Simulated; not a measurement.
# Ba2Zn2S2O2, PBE: a self-consistent calculation at fixed positions

Program: an electronic-structure code (development build), plane waves with its own PAW datasets. The cell is strained, with displaced atoms. It was generated, and needn't be a real material.

## Input

Lengths are in Å, energies in eV and positions fractional. Keys for the starting density, mixing and convergence are left out.

```yaml
crystal:
  lattice:
    - [3.912185, -0.021392, -0.00386]
    - [1.990796, -6.410688, 0.170492]
    - [0.00596, 0.164118, -6.133909]
  atoms:
    - { symbol: Ba, position: [0.418257, 0.194068, 0.751173] }
    - { symbol: Ba, position: [0.60875, 0.782561, 0.280751] }
    - { symbol: Zn, position: [0.093565, 0.814062, 0.743705] }
    - { symbol: Zn, position: [0.892724, 0.159209, 0.246666] }
    - { symbol: S, position: [0.682975, 0.640179, 0.769847] }
    - { symbol: S, position: [0.272424, 0.386006, 0.234136] }
    - { symbol: O, position: [0.974659, 0.025767, 0.961313] }
    - { symbol: O, position: [0.069509, 0.980624, 0.49136] }
kpoints:
  mp_grid: { grid: [5, 3, 3], shift: [0.0, 0.5, 0.0] }
magnetization:
  spin_polarized: false
scf:
  occupations: { method: fermi_dirac }
  lower_state_search: "off"
hamiltonian:
  pseudopotentials: { kind: paw }
  xc: pbe
basis:
  ecutwfc: 420
```

## Result

- Free energy: -21484.6038 eV per cell, -2685.5755 eV per atom (its zero depends on the PAW datasets)
- Energy extrapolated to zero smearing: -21484.6038 eV per cell
- Valence electrons: 68
- k-points at the start of the run: 23
- Spin: not polarised

Electrons near each atom are the smooth valence density's integral over a sphere (radii in Å: Ba 1.40, Zn 1.40, S 1.32, O 0.95). The spheres may overlap, only waves up to 11 Å⁻¹ are summed, and the values aren't ionic charges.

| Atom | Electrons |
|---|---|
| Ba 1 | 7.43 |
| Ba 2 | 7.43 |
| Zn 3 | 12.12 |
| Zn 4 | 11.73 |
| S 5 | 5.46 |
| S 6 | 5.36 |
| O 7 | 5.73 |
| O 8 | 5.71 |

Long-wave Fourier components of the smooth valence density, as the integral over the cell of the density times exp(-iG·r), in electrons:

| h k l | d, Å | Re | Im |
|---|---|---|---|
| 0 1 0 | 6.393 | 18.4 | 1.49 |
| 0 0 1 | 6.127 | -0.57 | 1.21 |
| 0 1 -1 | 4.547 | 11.1 | -4.01 |
| 0 1 1 | 4.309 | -13.3 | -2.14 |
| 1 1 0 | 3.752 | 15.4 | 0.40 |
| 1 0 0 | 3.729 | 14.7 | -0.30 |
| 1 1 -1 | 3.219 | 7.57 | 1.40 |
| 1 0 1 | 3.211 | 9.03 | 2.72 |
| 0 2 0 | 3.196 | -7.21 | -2.93 |
| 1 1 1 | 3.181 | -7.09 | 1.81 |
| 1 0 -1 | 3.161 | -8.05 | 2.50 |
| 0 0 2 | 3.064 | -20.4 | 3.19 |
| 0 2 -1 | 2.898 | 5.15 | -1.26 |
| 1 2 0 | 2.898 | 16.8 | -1.45 |

This state isn't known to be the ground state.
